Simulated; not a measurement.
# Ti2Fe2, r2SCAN: a self-consistent calculation at fixed positions

Program: an electronic-structure code (development build), plane waves with its own PAW datasets. The cell is a slab in vacuum. It was generated, and needn't be a real material.

## Input

Lengths are in Å, energies in eV and positions fractional. Keys for the starting density, mixing and convergence are left out.

```yaml
crystal:
  lattice:
    - [3.061102, 0.0, 0.0]
    - [-0.013972, 2.929972, 0.0]
    - [0.0, 0.0, 21.47139875]
  atoms:
    - { symbol: Ti, position: [0.489075, 0.46913, 0.39587547] }
    - { symbol: Ti, position: [0.492655, 0.484973, 0.53679949] }
    - { symbol: Fe, position: [0.017315, 0.000215, 0.46507153] }
    - { symbol: Fe, position: [0.997895, 0.004066, 0.60412453] }
kpoints:
  mp_grid: { grid: [6, 6, 1], shift: [0.0, 0.5, 0.0] }
magnetization:
  spin_polarized: false
scf:
  occupations: { method: fermi_dirac }
  lower_state_search: "off"
hamiltonian:
  pseudopotentials: { kind: paw }
  xc: r2scan
efield:
  axis: 3
  dipole_correction: true
  amplitude: 0.242
basis:
  ecutwfc: 500
```

## Result

- Free energy: -13977.3055 eV per cell, -3494.3264 eV per atom (its zero depends on the PAW datasets)
- Energy extrapolated to zero smearing: -13977.2196 eV per cell
- Valence electrons: 56
- k-points at the start of the run: 18
- Spin: not polarised

Electrons near each atom are the smooth valence density's integral over a sphere (radii in Å: Ti 1.40, Fe 1.40). The spheres may overlap, only waves up to 11 Å⁻¹ are summed, and the values aren't ionic charges.

| Atom | Electrons |
|---|---|
| Ti 1 | 10.81 |
| Ti 2 | 11.12 |
| Fe 3 | 15.91 |
| Fe 4 | 15.48 |

Long-wave Fourier components of the smooth valence density, as its integral over the cell times exp(-iG·r), in electrons:

| h k l | d, Å | Re | Im |
|---|---|---|---|
| 0 0 1 | 21.471 | -49.0 | 1.69 |
| 0 0 2 | 10.736 | 31.3 | -2.48 |
| 0 0 3 | 7.157 | -10.4 | 1.65 |
| 0 0 4 | 5.368 | -5.76 | 0.84 |
| 0 0 5 | 4.294 | 12.7 | -4.21 |
| 0 0 6 | 3.579 | -10.5 | 7.10 |
| 0 0 7 | 3.067 | 2.92 | -8.40 |
| 1 0 0 | 3.061 | 8.43 | -1.97 |
| 1 0 1 | 3.030 | -8.05 | 8.90 |
| 1 0 -1 | 3.030 | -6.87 | -5.19 |
| 1 0 2 | 2.944 | 5.91 | -11.1 |
| 1 0 -2 | 2.944 | 3.93 | 8.09 |
| 0 1 0 | 2.930 | 8.56 | -2.35 |
| 0 1 1 | 2.903 | -8.06 | 8.77 |

This state isn't known to be the ground state.
